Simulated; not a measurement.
# Lu, r2SCAN: a self-consistent calculation at fixed positions

Program: an electronic-structure code (development build), plane waves with its own PAW datasets. The system is an isolated atom, molecule or cluster in a periodic box.

## Input

Lengths are in Å, energies in eV and positions fractional. Keys for the starting density, mixing and convergence are left out.

```yaml
crystal:
  lattice:
    - [8.700631, 0.0, 0.0]
    - [0.0, 9.408426, 0.0]
    - [0.0, 0.0, 8.270373]
  atoms:
    - { symbol: Lu, position: [0.631721, 0.435119, 0.26624] }
kpoints:
  mp_grid: { grid: [1, 1, 1], shift: [0.0, 0.0, 0.0] }
magnetization:
  spin_polarized: false
scf:
  occupations: { method: fermi_dirac, width: 0.0147 }
  lower_state_search: "off"
hamiltonian:
  pseudopotentials: { kind: paw }
  xc: r2scan
basis:
  ecutwfc: 500
```

## Result

- Free energy: -14738.9146 eV per cell, -14738.9146 eV per atom (its zero depends on the PAW datasets)
- Energy extrapolated to zero smearing: -14738.9043 eV per cell
- Valence electrons: 25
- k-points at the start of the run: 1
- Spin: not polarised

Electrons near each atom are the smooth valence density's integral over a sphere (radii in Å: Lu 1.40). The spheres may overlap, only waves up to 11 Å⁻¹ are summed, and the values aren't ionic charges.

| Atom | Electrons |
|---|---|
| Lu 1 | 22.67 |

Long-wave Fourier components of the smooth valence density, as its integral over the cell times exp(-iG·r), in electrons:

| h k l | d, Å | Re | Im |
|---|---|---|---|
| 0 1 0 | 9.408 | -21.8 | -9.41 |
| 1 0 0 | 8.701 | -15.8 | 17.2 |
| 0 0 1 | 8.270 | -2.37 | -23.1 |
| 1 1 0 | 6.388 | 20.4 | -9.13 |
| 1 -1 0 | 6.388 | 7.37 | -21.1 |
| 0 1 1 | 6.212 | -6.69 | 21.2 |
| 0 1 -1 | 6.212 | 10.8 | -19.4 |
| 1 0 1 | 5.994 | 17.6 | 13.1 |
| 1 0 -1 | 5.994 | -14.6 | -16.4 |
| 1 1 1 | 5.056 | -10.5 | -18.3 |
| 1 1 -1 | 5.056 | 6.60 | 20.0 |
| 1 -1 1 | 5.056 | -20.5 | -4.88 |
| 1 -1 -1 | 5.056 | 19.1 | 8.95 |
| 0 2 0 | 4.704 | 14.3 | 15.2 |

This state isn't known to be the ground state.
